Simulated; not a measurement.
# Zr2Ti2Ge2, r2SCAN: a self-consistent calculation at fixed positions

Program: an electronic-structure code (development build), plane waves with its own PAW datasets. The cell is a known structure type with other elements put in, then strained and with its atoms displaced. It was generated, and needn't be a real material.

## Input

Lengths are in Å, energies in eV and positions fractional. Keys for the starting density, mixing and convergence are left out.

```yaml
crystal:
  lattice:
    - [0.125185, 3.725297, -0.033395]
    - [3.737084, 0.125185, -0.006056]
    - [1.942953, 1.990405, -7.385175]
  atoms:
    - { symbol: Zr, position: [0.337469, 0.372735, 0.362094] }
    - { symbol: Zr, position: [0.687828, 0.678695, 0.636039] }
    - { symbol: Ti, position: [0.482448, 0.050853, 0.019812] }
    - { symbol: Ti, position: [0.030751, 0.56434, 0.006481] }
    - { symbol: Ge, position: [0.106705, 0.195764, 0.726465] }
    - { symbol: Ge, position: [0.885535, 0.913743, 0.260136] }
kpoints:
  mp_grid: { grid: [5, 5, 3], shift: [0.5, 0.0, 0.0] }
magnetization:
  spin_polarized: false
scf:
  occupations: { method: fermi_dirac, width: 0.0216 }
  lower_state_search: "off"
hamiltonian:
  pseudopotentials: { kind: paw }
  xc: r2scan
basis:
  ecutwfc: 500
```

## Result

- Free energy: -22008.2407 eV per cell, -3668.0401 eV per atom (its zero depends on the PAW datasets)
- Energy extrapolated to zero smearing: -22008.2388 eV per cell
- Valence electrons: 76
- k-points at the start of the run: 38
- Spin: not polarised

Electrons near each atom are the smooth valence density's integral over a sphere (radii in Å: Zr 1.40, Ti 1.40, Ge 1.40). The spheres may overlap, only waves up to 11 Å⁻¹ are summed, and the values aren't ionic charges.

| Atom | Electrons |
|---|---|
| Zr 1 | 10.14 |
| Zr 2 | 10.13 |
| Ti 3 | 11.18 |
| Ti 4 | 11.13 |
| Ge 5 | 13.51 |
| Ge 6 | 13.59 |

Long-wave Fourier components of the smooth valence density, as its integral over the cell times exp(-iG·r), in electrons:

| h k l | d, Å | Re | Im |
|---|---|---|---|
| 0 0 1 | 7.365 | 5.27 | -2.00 |
| 0 0 2 | 3.682 | -6.61 | -4.65 |
| 1 0 1 | 3.621 | 6.12 | -0.62 |
| 0 1 1 | 3.619 | 10.9 | -3.93 |
| 0 1 0 | 3.615 | 4.81 | -2.58 |
| 1 0 0 | 3.590 | 9.83 | -1.59 |
| 1 0 2 | 2.990 | -6.24 | -3.58 |
| 0 1 2 | 2.974 | -4.60 | 1.83 |
| 0 1 -1 | 2.967 | -3.30 | 5.39 |
| 1 0 -1 | 2.939 | -2.57 | -3.50 |
| 1 1 1 | 2.727 | 15.9 | -1.19 |
| 1 1 2 | 2.569 | -21.6 | 9.39 |
| 1 -1 0 | 2.550 | 13.5 | 3.03 |
| 1 1 0 | 2.545 | -15.9 | 5.96 |

This state isn't known to be the ground state.
